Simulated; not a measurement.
# CoErO3, a composed functional: a self-consistent calculation at fixed positions

Program: an electronic-structure code (development build), plane waves with its own PAW datasets. The cell is a known structure type with other elements put in, then strained and with its atoms displaced. It was generated, and needn't be a real material.

## Input

Lengths are in Å, energies in eV and positions fractional. Keys for the starting density, mixing and convergence are left out.

```yaml
crystal:
  lattice:
    - [3.595995, -0.005359, 0.011972]
    - [-0.005359, 3.601685, -0.001517]
    - [0.011972, -0.001517, 3.59968]
  atoms:
    - { symbol: Co, position: [0.512953, 0.484581, 0.514803] }
    - { symbol: Er, position: [0.009931, 0.026629, 0.002797] }
    - { symbol: O, position: [0.505479, 0.488511, 0.969703] }
    - { symbol: O, position: [0.007327, 0.492667, 0.498138] }
    - { symbol: O, position: [0.507339, 0.021853, 0.512127] }
kpoints:
  mp_grid: { grid: [5, 5, 5], shift: [0.5, 0.5, 0.5] }
magnetization:
  spin_polarized: false
scf:
  occupations: { method: fermi_dirac }
  lower_state_search: "off"
hamiltonian:
  pseudopotentials: { kind: paw }
  xc:
    exchange: { pbe: { weight: 1.0, kappa: 1.088, mu: 0.1922 } }
    correlation: { pbe: { weight: 1.0, beta: 0.0547 } }
basis:
  ecutwfc: 420
```

## Result

- Free energy: -18884.1059 eV per cell, -3776.8212 eV per atom (its zero depends on the PAW datasets)
- Energy extrapolated to zero smearing: -18883.8027 eV per cell
- Valence electrons: 57
- k-points at the start of the run: 63
- Spin: not polarised

Electrons near each atom are the smooth valence density's integral over a sphere (radii in Å: Co 1.39, Er 1.40, O 0.95). The spheres may overlap, only waves up to 11 Å⁻¹ are summed, and the values aren't ionic charges.

| Atom | Electrons |
|---|---|
| Co 1 | 19.60 |
| Er 2 | 20.04 |
| O 3 | 5.87 |
| O 4 | 5.81 |
| O 5 | 5.85 |

Long-wave Fourier components of the smooth valence density, as the integral over the cell of the density times exp(-iG·r), in electrons:

| h k l | d, Å | Re | Im |
|---|---|---|---|
| 0 1 0 | 3.602 | -2.45 | -5.26 |
| 0 0 1 | 3.600 | -2.29 | 2.21 |
| 1 0 0 | 3.596 | -2.24 | 0.26 |
| 1 0 1 | 2.553 | 20.1 | -4.00 |
| 1 -1 0 | 2.549 | 20.1 | -1.09 |
| 0 1 -1 | 2.547 | 20.0 | 1.07 |
| 0 1 1 | 2.545 | 20.3 | -2.29 |
| 1 1 0 | 2.541 | 20.0 | -1.88 |
| 1 0 -1 | 2.536 | 20.3 | 0.80 |
| 1 -1 1 | 2.085 | 10.8 | 3.70 |
| 1 1 1 | 2.080 | 9.94 | -1.90 |
| 1 -1 -1 | 2.075 | 10.1 | 1.41 |
| 1 1 -1 | 2.072 | 10.1 | -4.21 |
| 0 2 0 | 1.801 | 24.6 | -1.36 |

This state isn't known to be the ground state. Spin polarisation was switched off, and a magnetic state may lie much lower.
